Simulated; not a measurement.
# NaZn4As3, r2SCAN: a self-consistent calculation at fixed positions

Program: an electronic-structure code (development build), plane waves with its own PAW datasets. The cell is strained, with displaced atoms. It was generated, and needn't be a real material.

## Input

Lengths are in Å, energies in eV and positions fractional. Keys for the starting density, mixing and convergence are left out.

```yaml
crystal:
  lattice:
    - [2.058935, 3.677774, 0.022665]
    - [-2.184205, 3.750099, -0.041072]
    - [0.209198, -2.503876, 11.196832]
  atoms:
    - { symbol: Na, position: [0.484979, 0.482794, 0.494831] }
    - { symbol: Zn, position: [0.092863, 0.093248, 0.273345] }
    - { symbol: Zn, position: [0.856416, 0.008035, 0.730145] }
    - { symbol: Zn, position: [0.309244, 0.291597, 0.901004] }
    - { symbol: Zn, position: [0.670746, 0.701915, 0.077328] }
    - { symbol: As, position: [0.238711, 0.268052, 0.670749] }
    - { symbol: As, position: [0.815273, 0.804235, 0.326978] }
    - { symbol: As, position: [0.990748, 0.050778, 0.005903] }
kpoints:
  mp_grid: { grid: [5, 5, 2], shift: [0.0, 0.5, 0.5] }
magnetization:
  spin_polarized: false
scf:
  occupations: { method: fermi_dirac }
  lower_state_search: "off"
hamiltonian:
  pseudopotentials: { kind: paw }
  xc: r2scan
basis:
  ecutwfc: 500
```

## Result

- Free energy: -29386.8932 eV per cell, -3673.3617 eV per atom (its zero depends on the PAW datasets)
- Energy extrapolated to zero smearing: -29386.8847 eV per cell
- Valence electrons: 102
- k-points at the start of the run: 25
- Spin: not polarised

Electrons near each atom are the smooth valence density's integral over a sphere (radii in Å: Na 1.40, Zn 1.40, As 1.40). The spheres may overlap, only waves up to 11 Å⁻¹ are summed, and the values aren't ionic charges.

| Atom | Electrons |
|---|---|
| Na 1 | 8.22 |
| Zn 2 | 11.20 |
| Zn 3 | 11.22 |
| Zn 4 | 11.09 |
| Zn 5 | 11.13 |
| As 6 | 14.17 |
| As 7 | 14.13 |
| As 8 | 14.17 |

Long-wave Fourier components of the smooth valence density, as its integral over the cell times exp(-iG·r), in electrons:

| h k l | d, Å | Re | Im |
|---|---|---|---|
| 0 0 1 | 11.187 | 8.62 | 0.44 |
| 0 0 2 | 5.593 | -4.79 | 1.08 |
| 0 0 3 | 3.729 | 32.8 | -2.08 |
| 0 1 0 | 3.702 | 18.1 | -10.7 |
| 1 1 -1 | 3.692 | 15.5 | -7.21 |
| 0 1 -1 | 3.670 | -13.9 | 2.17 |
| 1 1 0 | 3.621 | -5.87 | 4.05 |
| 1 0 0 | 3.618 | 15.1 | 0.73 |
| 1 0 -1 | 3.530 | -8.10 | 7.15 |
| 1 1 -2 | 3.400 | 25.2 | -6.59 |
| 0 1 1 | 3.378 | 32.6 | -4.04 |
| 1 0 1 | 3.360 | 22.2 | -3.26 |
| 0 1 -2 | 3.305 | -14.7 | 0.31 |
| 1 1 1 | 3.243 | -14.6 | -10.7 |

This state isn't known to be the ground state.
